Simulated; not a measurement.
# O3Se3As, PBE: a self-consistent calculation at fixed positions

Program: an electronic-structure code (development build), plane waves with its own PAW datasets. The cell is a known structure type with other elements put in, then strained and with its atoms displaced. It was generated, and needn't be a real material.

## Input

Lengths are in Å, energies in eV and positions fractional. Keys for the starting density, mixing and convergence are left out.

```yaml
crystal:
  lattice:
    - [4.459927, 2.487766, 2.150997]
    - [-4.43797, 2.563075, 2.014433]
    - [0.076198, -4.974223, 1.990386]
  atoms:
    - { symbol: O, position: [0.210618, 0.202627, 0.575691] }
    - { symbol: O, position: [0.593229, 0.200704, 0.239494] }
    - { symbol: O, position: [0.214005, 0.590251, 0.208351] }
    - { symbol: Se, position: [0.642528, 0.641412, 0.04114] }
    - { symbol: Se, position: [0.02887, 0.645653, 0.652433] }
    - { symbol: Se, position: [0.654769, 0.048763, 0.669429] }
    - { symbol: As, position: [0.749288, 0.752116, 0.741406] }
kpoints:
  mp_grid: { grid: [4, 4, 4], shift: [0.0, 0.0, 0.5] }
magnetization:
  spin_polarized: false
scf:
  occupations: { method: fermi_dirac }
  lower_state_search: "off"
hamiltonian:
  pseudopotentials: { kind: paw }
  xc: pbe
basis:
  ecutwfc: 420
```

## Result

- Free energy: -22946.3911 eV per cell, -3278.0559 eV per atom (its zero depends on the PAW datasets)
- Energy extrapolated to zero smearing: -22946.2322 eV per cell
- Valence electrons: 81
- k-points at the start of the run: 32
- Spin: not polarised

Electrons near each atom are the smooth valence density's integral over a sphere (radii in Å: O 0.95, Se 1.40, As 1.40). The spheres may overlap, only waves up to 11 Å⁻¹ are summed, and the values aren't ionic charges.

| Atom | Electrons |
|---|---|
| O 1 | 5.19 |
| O 2 | 5.21 |
| O 3 | 5.20 |
| Se 4 | 14.97 |
| Se 5 | 15.23 |
| Se 6 | 15.12 |
| As 7 | 15.66 |

Long-wave Fourier components of the smooth valence density, as its integral over the cell times exp(-iG·r), in electrons:

| h k l | d, Å | Re | Im |
|---|---|---|---|
| 1 0 0 | 4.875 | -4.69 | 24.1 |
| 0 1 0 | 4.775 | -4.91 | 21.9 |
| 0 0 1 | 4.698 | -4.86 | 23.3 |
| 1 -1 0 | 4.447 | 2.65 | -0.42 |
| 0 1 -1 | 4.391 | 2.68 | -0.07 |
| 1 0 -1 | 4.324 | 3.90 | -1.19 |
| 1 -1 1 | 3.288 | 14.6 | 3.60 |
| 1 1 -1 | 3.237 | 17.6 | 3.32 |
| 1 -1 -1 | 3.174 | 13.9 | -0.11 |
| 1 0 1 | 2.871 | -23.9 | 15.0 |
| 1 1 0 | 2.871 | -21.0 | 15.1 |
| 0 1 1 | 2.812 | -21.0 | 15.8 |
| 2 -1 0 | 2.659 | -8.74 | 1.63 |
| 2 0 -1 | 2.619 | -7.02 | 1.85 |

This state isn't known to be the ground state.
